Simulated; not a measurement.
# In2Si2La, HSE06: a self-consistent calculation at fixed positions

Program: an electronic-structure code (development build), plane waves with its own PAW datasets. The cell is a known structure type with other elements put in, then strained and with its atoms displaced. It was generated, and needn't be a real material.

## Input

Lengths are in Å, energies in eV and positions fractional. Keys for the starting density, mixing and convergence are left out.

```yaml
crystal:
  lattice:
    - [-0.007418, 4.557875, 0.008694]
    - [4.510685, -0.007418, -0.013105]
    - [2.267331, 2.264814, -5.389428]
  atoms:
    - { symbol: In, position: [0.734177, 0.2194, 0.509658] }
    - { symbol: In, position: [0.294332, 0.75492, 0.467286] }
    - { symbol: Si, position: [0.367291, 0.362046, 0.26685] }
    - { symbol: Si, position: [0.613788, 0.626284, 0.780483] }
    - { symbol: La, position: [0.029857, 0.988674, 0.970063] }
kpoints:
  mp_grid: { grid: [3, 3, 2], shift: [0, 0, 0] }
magnetization:
  spin_polarized: false
scf:
  occupations: { method: gaussian, width: 0.1195 }
hamiltonian:
  pseudopotentials: { kind: paw }
  xc: hse06
basis:
  ecutwfc: 420
```

## Result

The hybrid ran on the mesh above. Its free energy and density were then corrected to a 4×4×4 mesh, by adding the change that a PBE run showed between the two meshes.

- Free energy: -18730.5220 eV per cell, -3746.1044 eV per atom (its zero depends on the PAW datasets)
- Valence electrons: 45
- k-points at the start of the run: 10
- Spin: not polarised

Electrons near each atom are the smooth valence density's integral over a sphere (radii in Å: In 1.40, Si 1.40, La 1.40). The spheres may overlap, only waves up to 11 Å⁻¹ are summed, and the values aren't ionic charges.

| Atom | Electrons |
|---|---|
| In 1 | 11.71 |
| In 2 | 11.72 |
| Si 3 | 3.47 |
| Si 4 | 3.31 |
| La 5 | 8.14 |

Long-wave Fourier components of the smooth valence density, as its integral over the cell times exp(-iG·r), in electrons:

| h k l | d, Å | Re | Im |
|---|---|---|---|
| 0 0 1 | 5.387 | -13.4 | -0.11 |
| 1 0 0 | 4.204 | -0.56 | -1.02 |
| 1 0 1 | 4.192 | 4.16 | 0.26 |
| 0 1 1 | 4.169 | 3.13 | 2.03 |
| 0 1 0 | 4.152 | 5.39 | 0.52 |
| 1 -1 0 | 3.211 | -8.96 | 1.63 |
| 1 1 1 | 3.201 | -8.87 | -0.82 |
| 1 0 -1 | 2.826 | 8.89 | -1.77 |
| 0 1 2 | 2.818 | 2.03 | 0.73 |
| 1 0 2 | 2.816 | 5.65 | 0.44 |
| 0 1 -1 | 2.802 | 1.21 | -0.20 |
| 1 -1 -1 | 2.767 | 16.4 | -4.72 |
| 1 1 2 | 2.753 | 17.2 | 2.71 |
| 1 -1 1 | 2.750 | 17.1 | -1.60 |

This state isn't known to be the ground state.
